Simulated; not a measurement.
# AsRu3, a composed functional: a self-consistent calculation at fixed positions

Program: an electronic-structure code (development build), plane waves with its own PAW datasets. The cell is a known structure type with other elements put in, at an estimated volume. It was generated, and needn't be a real material.

## Input

Lengths are in Å, energies in eV and positions fractional. Keys for the starting density, mixing and convergence are left out.

```yaml
crystal:
  lattice:
    - [3.87886964, 0.0, 0.0]
    - [0.0, 3.87886964, 0.0]
    - [0.0, 0.0, 3.87886964]
  atoms:
    - { symbol: As, position: [0.0, 0.0, 0.0] }
    - { symbol: Ru, position: [0.0, 0.5, 0.5] }
    - { symbol: Ru, position: [0.5, 0.0, 0.5] }
    - { symbol: Ru, position: [0.5, 0.5, 0.0] }
kpoints:
  mp_grid: { grid: [5, 5, 5], shift: [0.0, 0.0, 0.0] }
magnetization:
  spin_polarized: false
scf:
  occupations: { method: tetrahedron }
  lower_state_search: "off"
hamiltonian:
  pseudopotentials: { kind: paw }
  xc: { exchange: { pbe: 0.42, rpw86: 0.58 }, correlation: vwn5 }
basis:
  ecutwfc: 420
```

## Result

- Free energy: -22768.8235 eV per cell, -5692.2059 eV per atom (its zero depends on the PAW datasets)
- Valence electrons: 63
- k-points at the start of the run: 10
- Spin: not polarised

Electrons near each atom are the smooth valence density's integral over a sphere (radii in Å: As 1.40, Ru 1.40). The spheres may overlap, only waves up to 11 Å⁻¹ are summed, and the values aren't ionic charges.

| Atom | Electrons |
|---|---|
| As 1 | 14.32 |
| Ru 2 | 15.27 |
| Ru 3 | 15.27 |
| Ru 4 | 15.27 |

Long-wave Fourier components of the smooth valence density, as its integral over the cell times exp(-iG·r), in electrons:

| h k l | d, Å | Re | Im |
|---|---|---|---|
| 0 0 1 | 3.879 | -0.17 | 0.00 |
| 0 1 0 | 3.879 | -0.17 | 0.00 |
| 1 0 0 | 3.879 | -0.17 | 0.00 |
| 0 1 1 | 2.743 | 0.56 | 0.00 |
| 0 1 -1 | 2.743 | 0.56 | 0.00 |
| 1 0 1 | 2.743 | 0.56 | 0.00 |
| 1 0 -1 | 2.743 | 0.56 | 0.00 |
| 1 1 0 | 2.743 | 0.56 | 0.00 |
| 1 -1 0 | 2.743 | 0.56 | 0.00 |
| 1 1 1 | 2.240 | 28.8 | 0.00 |
| 1 1 -1 | 2.240 | 28.8 | 0.00 |
| 1 -1 1 | 2.240 | 28.8 | 0.00 |
| 1 -1 -1 | 2.240 | 28.8 | 0.00 |
| 0 0 2 | 1.939 | 23.4 | 0.00 |

This state isn't known to be the ground state.
